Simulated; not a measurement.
# Cu2Bi4O8, r2SCAN: a self-consistent calculation at fixed positions

Program: an electronic-structure code (development build), plane waves with its own PAW datasets. The cell matches entry 2002233 of the Crystallography Open Database, at 0.972 times its volume per atom.

## Input

Lengths are in Å, energies in eV and positions fractional. Keys for the starting density, mixing and convergence are left out.

```yaml
crystal:
  lattice:
    - [0.0, 0.0, 5.758705]
    - [4.202379, -4.202379, 2.879353]
    - [4.202379, 4.202379, -2.879353]
  atoms:
    - { symbol: Cu, position: [0.1763, 0.0, 0.0] }
    - { symbol: Cu, position: [0.671, 0.0, 0.0] }
    - { symbol: Bi, position: [0.3316, 0.8367, 0.4999] }
    - { symbol: Bi, position: [0.1683, 0.5001, 0.8367] }
    - { symbol: Bi, position: [0.6684, 0.1633, 0.5001] }
    - { symbol: Bi, position: [0.8317, 0.4999, 0.1633] }
    - { symbol: O, position: [0.857, 0.895, 0.301] }
    - { symbol: O, position: [0.752, 0.699, 0.895] }
    - { symbol: O, position: [0.451, 0.105, 0.699] }
    - { symbol: O, position: [0.556, 0.301, 0.105] }
    - { symbol: O, position: [0.262, 0.101, 0.303] }
    - { symbol: O, position: [0.363, 0.697, 0.101] }
    - { symbol: O, position: [0.06, 0.899, 0.697] }
    - { symbol: O, position: [0.959, 0.303, 0.899] }
kpoints:
  mp_grid: { grid: [4, 3, 3], shift: [0.5, 0.5, 0.5] }
magnetization:
  spin_polarized: false
scf:
  occupations: { method: fermi_dirac }
  lower_state_search: "off"
hamiltonian:
  pseudopotentials: { kind: paw }
  xc: r2scan
basis:
  ecutwfc: 500
```

## Result

- Free energy: -67448.1817 eV per cell, -4817.7273 eV per atom (its zero depends on the PAW datasets)
- Energy extrapolated to zero smearing: -67448.1269 eV per cell
- Valence electrons: 146
- k-points at the start of the run: 18
- Spin: not polarised

Electrons near each atom are the smooth valence density's integral over a sphere (radii in Å: Cu 1.40, Bi 1.40, O 0.95). The spheres may overlap, only waves up to 11 Å⁻¹ are summed, and the values aren't ionic charges.

| Atom | Electrons |
|---|---|
| Cu 1 | 19.44 |
| Cu 2 | 19.46 |
| Bi 3 | 12.74 |
| Bi 4 | 12.74 |
| Bi 5 | 12.74 |
| Bi 6 | 12.74 |
| O 7 | 5.70 |
| O 8 | 5.70 |
| O 9 | 5.70 |
| O 10 | 5.70 |
| O 11 | 5.71 |
| O 12 | 5.71 |
| O 13 | 5.71 |
| O 14 | 5.71 |

Long-wave Fourier components of the smooth valence density, as the integral over the cell of the density times exp(-iG·r), in electrons:

| h k l | d, Å | Re | Im |
|---|---|---|---|
| 0 0 1 | 5.943 | 34.0 | 0.00 |
| 0 1 0 | 5.943 | 34.0 | 0.00 |
| 1 0 0 | 4.751 | -0.96 | -0.51 |
| 1 0 -1 | 4.751 | -0.95 | -0.51 |
| 1 1 0 | 4.751 | -0.96 | -0.51 |
| 1 1 -1 | 4.751 | -0.96 | -0.51 |
| 0 1 1 | 4.202 | 0.59 | 0.00 |
| 0 1 -1 | 4.202 | 0.59 | 0.00 |
| 1 1 1 | 3.148 | -18.9 | -9.19 |
| 1 -1 -1 | 3.148 | 18.4 | 8.91 |
| 1 0 1 | 3.148 | 18.4 | 8.91 |
| 1 0 -2 | 3.148 | -18.9 | -9.19 |
| 1 2 0 | 3.148 | 18.4 | 8.91 |
| 1 -1 0 | 3.148 | -18.9 | -9.19 |

This state isn't known to be the ground state.
